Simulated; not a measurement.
# FeNiO2, r2SCAN0: a self-consistent calculation at fixed positions

Program: an electronic-structure code (development build), plane waves with its own PAW datasets. The cell is a known structure type with other elements put in, at an estimated volume. It was generated, and needn't be a real material.

## Input

Lengths are in Å, energies in eV and positions fractional. Keys for the starting density, mixing and convergence are left out.

```yaml
crystal:
  lattice:
    - [3.02093145, 0.0, 0.0]
    - [-1.51046572, 2.6162051, 0.0]
    - [0.0, -1.74413368, 5.62106513]
  atoms:
    - { symbol: Fe, position: [0.5, 0.0, 0.5], spin: 4.0 }
    - { symbol: Ni, position: [0.0, 0.0, 0.0], spin: 2.0 }
    - { symbol: O, position: [0.111, 0.222, 0.333] }
    - { symbol: O, position: [0.889, 0.778, 0.667] }
kpoints:
  mp_grid: { grid: [7, 7, 3], shift: [0, 0, 0] }
magnetization:
  spin_polarized: true
scf:
  occupations: { method: fermi_dirac }
hamiltonian:
  pseudopotentials: { kind: paw }
  xc: r2scan0
basis:
  ecutwfc: 500
```

## Result

- Free energy: -11463.2486 eV per cell, -2865.8121 eV per atom (its zero depends on the PAW datasets)
- Energy extrapolated to zero smearing: -11463.2480 eV per cell
- Valence electrons: 46
- k-points at the start of the run: 44
- Spin: collinear
- Total spin moment of the cell: about 6.0 μB

Electrons near each atom are the smooth valence density's integral over a sphere (radii in Å: Fe 1.40, Ni 1.38, O 0.95). The spheres may overlap, only waves up to 11 Å⁻¹ are summed, and the values aren't ionic charges. The spin moments are the program's own, from other spheres that don't overlap.

| Atom | Electrons | Spin moment, μB |
|---|---|---|
| Fe 1 | 16.03 | 4.07 |
| Ni 2 | 17.63 | 1.37 |
| O 3 | 5.87 | 0.23 |
| O 4 | 5.87 | 0.23 |

Long-wave Fourier components of the smooth valence density, as its integral over the cell times exp(-iG·r), in electrons:

| h k l | d, Å | Re | Im |
|---|---|---|---|
| 0 0 1 | 5.621 | -3.30 | 0.00 |
| 0 0 2 | 2.811 | 19.4 | 0.00 |
| 1 0 0 | 2.585 | 8.51 | 0.00 |
| 1 -1 0 | 2.585 | 8.51 | 0.00 |
| 0 1 -1 | 2.585 | 8.62 | 0.00 |
| 1 0 -1 | 2.499 | 23.5 | 0.00 |
| 0 1 0 | 2.499 | 23.6 | 0.00 |
| 1 -1 1 | 2.499 | 23.5 | 0.00 |
| 1 0 1 | 2.223 | 13.9 | 0.00 |
| 0 1 -2 | 2.223 | 14.0 | 0.00 |
| 1 -1 -1 | 2.223 | 13.9 | 0.00 |
| 0 1 1 | 2.067 | -3.80 | 0.00 |
| 1 0 -2 | 2.067 | -3.89 | 0.00 |
| 1 -1 2 | 2.067 | -3.89 | 0.00 |

This state isn't known to be the ground state. A hybrid can settle in a wrong state on a partly filled d or f shell, so these values are doubtful.
